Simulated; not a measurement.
# InVO3, a composed functional: a self-consistent calculation at fixed positions

Program: an electronic-structure code (development build), plane waves with its own PAW datasets. The cell is a known structure type with other elements put in, at an estimated volume. It was generated, and needn't be a real material.

## Input

Lengths are in Å, energies in eV and positions fractional. Keys for the starting density, mixing and convergence are left out.

```yaml
crystal:
  lattice:
    - [3.687794, 0.0, 0.0]
    - [0.0, 3.687794, 0.0]
    - [0.0, 0.0, 3.687794]
  atoms:
    - { symbol: In, position: [0.5, 0.5, 0.5] }
    - { symbol: V, position: [0.0, 0.0, 0.0] }
    - { symbol: O, position: [0.5, 0.0, 0.0] }
    - { symbol: O, position: [0.0, 0.5, 0.0] }
    - { symbol: O, position: [0.0, 0.0, 0.5] }
kpoints:
  mp_grid: { grid: [3, 3, 3], shift: [0, 0, 0] }
magnetization:
  spin_polarized: false
scf:
  occupations: { method: fermi_dirac }
hamiltonian:
  pseudopotentials: { kind: paw }
  xc: { preset: r2scan0, exx: 0.345 }
basis:
  ecutwfc: 500
```

## Result

The hybrid ran on the mesh above. Its free energy and density were then corrected to a 5×5×5 mesh, by adding the change that an r2SCAN run showed between the two meshes.

- Free energy: -10229.9083 eV per cell, -2045.9817 eV per atom (its zero depends on the PAW datasets)
- Valence electrons: 44
- k-points at the start of the run: 4
- Spin: not polarised

Electrons near each atom are the smooth valence density's integral over a sphere (radii in Å: In 1.40, V 1.40, O 0.95). The spheres may overlap, only waves up to 11 Å⁻¹ are summed, and the values aren't ionic charges.

| Atom | Electrons |
|---|---|
| In 1 | 11.26 |
| V 2 | 14.32 |
| O 3 | 5.86 |
| O 4 | 5.86 |
| O 5 | 5.86 |

Long-wave Fourier components of the smooth valence density, as the integral over the cell of the density times exp(-iG·r), in electrons:

| h k l | d, Å | Re | Im |
|---|---|---|---|
| 0 0 1 | 3.688 | 5.46 | 0.00 |
| 0 1 0 | 3.688 | 5.46 | 0.00 |
| 1 0 0 | 3.688 | 5.46 | 0.00 |
| 0 1 1 | 2.608 | 9.80 | 0.00 |
| 0 1 -1 | 2.608 | 9.80 | 0.00 |
| 1 0 1 | 2.608 | 9.80 | 0.00 |
| 1 0 -1 | 2.608 | 9.80 | 0.00 |
| 1 1 0 | 2.608 | 9.80 | 0.00 |
| 1 -1 0 | 2.608 | 9.80 | 0.00 |
| 1 1 1 | 2.129 | -9.23 | 0.00 |
| 1 1 -1 | 2.129 | -9.23 | 0.00 |
| 1 -1 1 | 2.129 | -9.23 | 0.00 |
| 1 -1 -1 | 2.129 | -9.23 | 0.00 |
| 0 0 2 | 1.844 | 17.4 | 0.00 |

A later search on this cell and these settings reached a state 14 meV per atom lower, so the state above isn't the ground state.
